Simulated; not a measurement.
# SBi2Te2, PBE: a self-consistent calculation at fixed positions

Program: an electronic-structure code (development build), plane waves with its own PAW datasets. The cell matches entry 1011150 of the Crystallography Open Database, at 1.026 times its volume per atom.

## Input

Lengths are in Å, energies in eV and positions fractional. Keys for the starting density, mixing and convergence are left out.

```yaml
crystal:
  lattice:
    - [0.911546, -4.257419, 0.0]
    - [0.911546, -2.031124, -3.741684]
    - [9.486474, 4.257419, 0.0]
  atoms:
    - { symbol: S, position: [0.0, 0.0, 0.0] }
    - { symbol: Bi, position: [0.784, 0.608, 0.176] }
    - { symbol: Bi, position: [0.216, 0.392, 0.824] }
    - { symbol: Te, position: [0.576, 0.212, 0.364] }
    - { symbol: Te, position: [0.424, 0.788, 0.636] }
kpoints:
  mp_grid: { grid: [5, 5, 2], shift: [0.5, 0.0, 0.0] }
magnetization:
  spin_polarized: false
scf:
  occupations: { method: fermi_dirac }
  lower_state_search: "off"
hamiltonian:
  pseudopotentials: { kind: paw }
  xc: pbe
basis:
  ecutwfc: 420
```

## Result

- Free energy: -39656.3773 eV per cell, -7931.2755 eV per atom (its zero depends on the PAW datasets)
- Energy extrapolated to zero smearing: -39656.3762 eV per cell
- Valence electrons: 68
- k-points at the start of the run: 18
- Spin: not polarised

Electrons near each atom are the smooth valence density's integral over a sphere (radii in Å: S 1.32, Bi 1.40, Te 1.40). The spheres may overlap, only waves up to 11 Å⁻¹ are summed, and the values aren't ionic charges.

| Atom | Electrons |
|---|---|
| S 1 | 5.16 |
| Bi 2 | 12.60 |
| Bi 3 | 12.60 |
| Te 4 | 14.00 |
| Te 5 | 14.00 |

Long-wave Fourier components of the smooth valence density, as its integral over the cell times exp(-iG·r), in electrons:

| h k l | d, Å | Re | Im |
|---|---|---|---|
| 0 0 1 | 10.090 | -1.76 | 0.00 |
| 0 0 2 | 5.045 | -12.8 | 0.00 |
| 0 1 0 | 3.742 | -6.08 | 0.00 |
| 1 0 -1 | 3.742 | -6.08 | 0.00 |
| 1 1 0 | 3.742 | -6.08 | 0.00 |
| 0 1 1 | 3.659 | -11.9 | 0.00 |
| 1 0 0 | 3.659 | -11.9 | 0.00 |
| 1 1 -1 | 3.659 | -11.9 | 0.00 |
| 1 0 -2 | 3.375 | -0.86 | 0.00 |
| 0 1 -1 | 3.375 | -0.87 | 0.00 |
| 1 1 1 | 3.375 | -0.87 | 0.00 |
| 0 0 3 | 3.363 | 3.22 | 0.00 |
| 0 1 2 | 3.200 | 37.5 | 0.00 |
| 1 0 1 | 3.200 | 37.5 | 0.00 |

This state isn't known to be the ground state.
